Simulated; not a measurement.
# TlBiSe2, PBE: a self-consistent calculation at fixed positions

Program: an electronic-structure code (development build), plane waves with its own PAW datasets. The cell is a known structure type with other elements put in, at an estimated volume. It was generated, and needn't be a real material.

## Input

Lengths are in Å, energies in eV and positions fractional. Keys for the starting density, mixing and convergence are left out.

```yaml
crystal:
  lattice:
    - [2.102176, 3.641071, 0.0]
    - [-2.102176, 3.641071, 0.0]
    - [0.0, -2.427381, 7.468763]
  atoms:
    - { symbol: Tl, position: [0.5, 0.5, 0.5] }
    - { symbol: Bi, position: [0.0, 0.0, 0.0] }
    - { symbol: Se, position: [0.2624, 0.2624, 0.7872] }
    - { symbol: Se, position: [0.7376, 0.7376, 0.2128] }
kpoints:
  mp_grid: { grid: [5, 5, 3], shift: [0.0, 0.0, 0.0] }
magnetization:
  spin_polarized: false
scf:
  occupations: { method: tetrahedron }
  lower_state_search: "off"
hamiltonian:
  pseudopotentials: { kind: paw }
  xc: pbe
basis:
  ecutwfc: 420
```

## Result

- Free energy: -34780.5485 eV per cell, -8695.1371 eV per atom (its zero depends on the PAW datasets)
- Valence electrons: 60
- k-points at the start of the run: 24
- Spin: not polarised

Electrons near each atom are the smooth valence density's integral over a sphere (radii in Å: Tl 1.40, Bi 1.40, Se 1.40). The spheres may overlap, only waves up to 11 Å⁻¹ are summed, and the values aren't ionic charges.

| Atom | Electrons |
|---|---|
| Tl 1 | 11.15 |
| Bi 2 | 12.68 |
| Se 3 | 15.00 |
| Se 4 | 15.00 |

Long-wave Fourier components of the smooth valence density, as its integral over the cell times exp(-iG·r), in electrons:

| h k l | d, Å | Re | Im |
|---|---|---|---|
| 0 0 1 | 7.469 | 8.61 | 0.00 |
| 0 0 2 | 3.734 | -4.08 | 0.00 |
| 0 1 0 | 3.594 | -0.81 | 0.00 |
| 1 0 0 | 3.594 | -0.81 | 0.00 |
| 1 1 -1 | 3.594 | -0.81 | 0.00 |
| 1 1 0 | 3.463 | -6.55 | 0.00 |
| 0 1 -1 | 3.463 | -6.54 | 0.00 |
| 1 0 -1 | 3.463 | -6.54 | 0.00 |
| 0 1 1 | 3.053 | 36.0 | 0.00 |
| 1 0 1 | 3.053 | 36.0 | 0.00 |
| 1 1 -2 | 3.053 | 36.0 | 0.00 |
| 0 1 -2 | 2.826 | -7.07 | 0.00 |
| 1 0 -2 | 2.826 | -7.07 | 0.00 |
| 1 1 1 | 2.826 | -7.07 | 0.00 |

This state isn't known to be the ground state.
